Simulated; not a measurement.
# Se6Sn2Cu4, a composed functional: a self-consistent calculation at fixed positions

Program: an electronic-structure code (development build), plane waves with its own PAW datasets. The cell is disordered. It was generated, and needn't be a real material.

## Input

Lengths are in Å, energies in eV and positions fractional. Keys for the starting density, mixing and convergence are left out.

```yaml
crystal:
  lattice:
    - [7.275599, 0.266631, -0.225374]
    - [0.045978, 7.604484, 0.62199]
    - [-0.704517, 0.147974, 5.672007]
  atoms:
    - { symbol: Se, position: [0.401167, 0.490539, 0.939155] }
    - { symbol: Se, position: [0.946783, 0.057143, 0.378535] }
    - { symbol: Sn, position: [0.297304, 0.229982, 0.565623] }
    - { symbol: Sn, position: [0.18963, 0.837981, 0.775152] }
    - { symbol: Se, position: [0.808375, 0.12429, 0.811987] }
    - { symbol: Se, position: [0.575742, 0.18447, 0.234017] }
    - { symbol: Cu, position: [0.988478, 0.497349, 0.900409] }
    - { symbol: Cu, position: [0.392743, 0.789199, 0.297422] }
    - { symbol: Cu, position: [0.632719, 0.467875, 0.554241] }
    - { symbol: Cu, position: [0.678088, 0.767797, 0.948136] }
    - { symbol: Se, position: [0.005219, 0.683744, 0.335423] }
    - { symbol: Se, position: [0.193875, 0.152088, 0.053216] }
kpoints:
  mp_grid: { grid: [3, 3, 3], shift: [0.0, 0.0, 0.0] }
magnetization:
  spin_polarized: false
scf:
  occupations: { method: fermi_dirac }
  lower_state_search: "off"
hamiltonian:
  pseudopotentials: { kind: paw }
  xc: { exchange: r2scan, correlation: pbesol }
basis:
  ecutwfc: 500
```

## Result

- Free energy: -71534.8634 eV per cell, -5961.2386 eV per atom (its zero depends on the PAW datasets)
- Energy extrapolated to zero smearing: -71534.7483 eV per cell
- Valence electrons: 200
- k-points at the start of the run: 14
- Spin: not polarised

Electrons near each atom are the smooth valence density's integral over a sphere (radii in Å: Se 1.40, Sn 1.40, Cu 1.40). The spheres may overlap, only waves up to 11 Å⁻¹ are summed, and the values aren't ionic charges.

| Atom | Electrons |
|---|---|
| Se 1 | 14.82 |
| Se 2 | 14.78 |
| Sn 3 | 11.95 |
| Sn 4 | 11.98 |
| Se 5 | 14.75 |
| Se 6 | 14.76 |
| Cu 7 | 17.93 |
| Cu 8 | 17.94 |
| Cu 9 | 17.91 |
| Cu 10 | 17.87 |
| Se 11 | 14.77 |
| Se 12 | 14.88 |

Long-wave Fourier components of the smooth valence density, as its integral over the cell times exp(-iG·r), in electrons:

| h k l | d, Å | Re | Im |
|---|---|---|---|
| 0 1 0 | 7.575 | -3.05 | 1.03 |
| 1 0 0 | 7.187 | -1.06 | -1.28 |
| 0 0 1 | 5.614 | 16.1 | -1.29 |
| 1 1 0 | 5.369 | 12.9 | -3.60 |
| 1 -1 0 | 5.071 | 9.24 | -5.59 |
| 1 0 -1 | 4.808 | 13.2 | -11.6 |
| 0 1 1 | 4.777 | 2.16 | -14.2 |
| 0 1 -1 | 4.284 | -12.2 | 26.4 |
| 1 -1 -1 | 4.172 | 6.36 | 16.3 |
| 1 0 1 | 4.119 | -6.36 | 6.88 |
| 1 1 -1 | 3.955 | -34.9 | -0.45 |
| 1 1 1 | 3.809 | -26.9 | 0.80 |
| 0 2 0 | 3.787 | -11.7 | -24.9 |
| 2 0 0 | 3.593 | 7.54 | -3.05 |

This state isn't known to be the ground state.
